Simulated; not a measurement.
# In4As4Ca2W, a composed functional: a self-consistent calculation at fixed positions

Program: an electronic-structure code (development build), plane waves with its own PAW datasets. The cell is a crystal's, with a point defect. It was generated, and needn't be a real material.

## Input

Lengths are in Å, energies in eV and positions fractional. Keys for the starting density, mixing and convergence are left out.

```yaml
crystal:
  lattice:
    - [4.297528, 0.12707, -0.006309]
    - [-2.038718, 3.536592, 0.129031]
    - [-0.026958, 0.621106, 17.896823]
  atoms:
    - { symbol: In, position: [0.336198, 0.672358, 0.170934] }
    - { symbol: In, position: [0.682938, 0.347914, 0.670643] }
    - { symbol: In, position: [0.321255, 0.671651, 0.334268] }
    - { symbol: In, position: [0.642971, 0.338225, 0.82436] }
    - { symbol: As, position: [0.320316, 0.653547, 0.601721] }
    - { symbol: As, position: [0.683517, 0.343357, 0.109523] }
    - { symbol: As, position: [0.34031, 0.674004, 0.89263] }
    - { symbol: As, position: [0.664347, 0.302856, 0.38927] }
    - { symbol: Ca, position: [0.007872, 0.019775, 0.003864] }
    - { symbol: Ca, position: [0.005368, 0.991019, 0.501862] }
    - { symbol: W, position: [0.602268, 0.330173, 0.258317] }
kpoints:
  mp_grid: { grid: [5, 5, 1], shift: [0.0, 0.0, 0.0] }
magnetization:
  spin_polarized: false
scf:
  occupations: { method: fermi_dirac, width: 0.0138 }
  lower_state_search: "off"
hamiltonian:
  pseudopotentials: { kind: paw }
  xc: { exchange: { rpbe: 0.4, rpw86: 0.6 }, correlation: lda }
basis:
  ecutwfc: 420
```

## Result

- Free energy: -56625.6960 eV per cell, -5147.7905 eV per atom (its zero depends on the PAW datasets)
- Energy extrapolated to zero smearing: -56625.6930 eV per cell
- Valence electrons: 146
- k-points at the start of the run: 13
- Spin: not polarised

Electrons near each atom are the smooth valence density's integral over a sphere (radii in Å: In 1.40, As 1.40, Ca 1.40, W 1.40). The spheres may overlap, only waves up to 11 Å⁻¹ are summed, and the values aren't ionic charges.

| Atom | Electrons |
|---|---|
| In 1 | 11.72 |
| In 2 | 11.51 |
| In 3 | 11.84 |
| In 4 | 11.52 |
| As 5 | 14.22 |
| As 6 | 14.32 |
| As 7 | 14.20 |
| As 8 | 14.50 |
| Ca 9 | 8.42 |
| Ca 10 | 8.44 |
| W 11 | 12.63 |

Long-wave Fourier components of the smooth valence density, as its integral over the cell times exp(-iG·r), in electrons:

| h k l | d, Å | Re | Im |
|---|---|---|---|
| 0 0 1 | 17.864 | -1.68 | -14.3 |
| 0 0 2 | 8.932 | -8.34 | 0.97 |
| 0 0 3 | 5.955 | 0.91 | 10.6 |
| 0 0 4 | 4.466 | -35.9 | -4.97 |
| 1 0 0 | 3.785 | -33.9 | 4.49 |
| 1 0 1 | 3.727 | 3.07 | 6.98 |
| 1 0 -1 | 3.680 | -4.17 | -5.60 |
| 1 -1 0 | 3.589 | -30.1 | -8.48 |
| 0 1 0 | 3.589 | -31.0 | -8.00 |
| 0 0 5 | 3.573 | -0.08 | -3.59 |
| 0 1 1 | 3.567 | -6.39 | 2.43 |
| 1 -1 -1 | 3.546 | 7.98 | -3.96 |
| 1 0 2 | 3.525 | 25.6 | -12.0 |
| 1 -1 1 | 3.492 | -3.28 | 4.81 |

This state isn't known to be the ground state.
